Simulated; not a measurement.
# Sn2Rh2S, r2SCAN: a self-consistent calculation at fixed positions

Program: an electronic-structure code (development build), plane waves with its own PAW datasets. The cell is a crystal's, with a point defect. It was generated, and needn't be a real material.

## Input

Lengths are in Å, energies in eV and positions fractional. Keys for the starting density, mixing and convergence are left out.

```yaml
crystal:
  lattice:
    - [2.109778, 3.829662, -0.042324]
    - [-2.127958, 3.840159, -0.005533]
    - [-0.051359, -0.038571, 5.92739]
  atoms:
    - { symbol: Sn, position: [0.340574, 0.333065, 0.250142] }
    - { symbol: Sn, position: [0.656887, 0.670632, 0.743864] }
    - { symbol: Rh, position: [0.004305, 0.994762, 0.001235] }
    - { symbol: Rh, position: [0.0124, 0.995885, 0.496806] }
    - { symbol: S, position: [0.296875, 0.392122, 0.64854] }
kpoints:
  mp_grid: { grid: [5, 5, 3], shift: [0.0, 0.0, 0.0] }
magnetization:
  spin_polarized: false
scf:
  occupations: { method: fermi_dirac, width: 0.0866 }
  lower_state_search: "off"
hamiltonian:
  pseudopotentials: { kind: paw }
  xc: r2scan
basis:
  ecutwfc: 500
```

## Result

- Free energy: -25812.4686 eV per cell, -5162.4937 eV per atom (its zero depends on the PAW datasets)
- Energy extrapolated to zero smearing: -25812.4487 eV per cell
- Valence electrons: 68
- k-points at the start of the run: 38
- Spin: not polarised

Electrons near each atom are the smooth valence density's integral over a sphere (radii in Å: Sn 1.40, Rh 1.40, S 1.32). The spheres may overlap, only waves up to 11 Å⁻¹ are summed, and the values aren't ionic charges.

| Atom | Electrons |
|---|---|
| Sn 1 | 12.26 |
| Sn 2 | 12.34 |
| Rh 3 | 16.10 |
| Rh 4 | 16.32 |
| S 5 | 5.64 |

Long-wave Fourier components of the smooth valence density, as its integral over the cell times exp(-iG·r), in electrons:

| h k l | d, Å | Re | Im |
|---|---|---|---|
| 0 0 1 | 5.926 | -3.25 | 3.36 |
| 1 1 0 | 3.835 | 15.1 | 2.74 |
| 0 1 0 | 3.717 | 13.0 | -1.31 |
| 1 0 0 | 3.701 | 13.5 | -4.70 |
| 1 1 -1 | 3.238 | -12.3 | 0.59 |
| 1 1 1 | 3.201 | 13.8 | -1.90 |
| 1 0 -1 | 3.170 | 12.7 | 3.04 |
| 0 1 1 | 3.162 | -11.9 | -1.08 |
| 0 1 -1 | 3.136 | 14.6 | 2.71 |
| 1 0 1 | 3.109 | -11.2 | 0.83 |
| 0 0 2 | 2.963 | 4.45 | -2.80 |
| 1 1 -2 | 2.359 | 22.0 | -1.74 |
| 1 0 -2 | 2.338 | 24.5 | -1.28 |
| 1 1 2 | 2.330 | 23.4 | 0.15 |

This state isn't known to be the ground state.
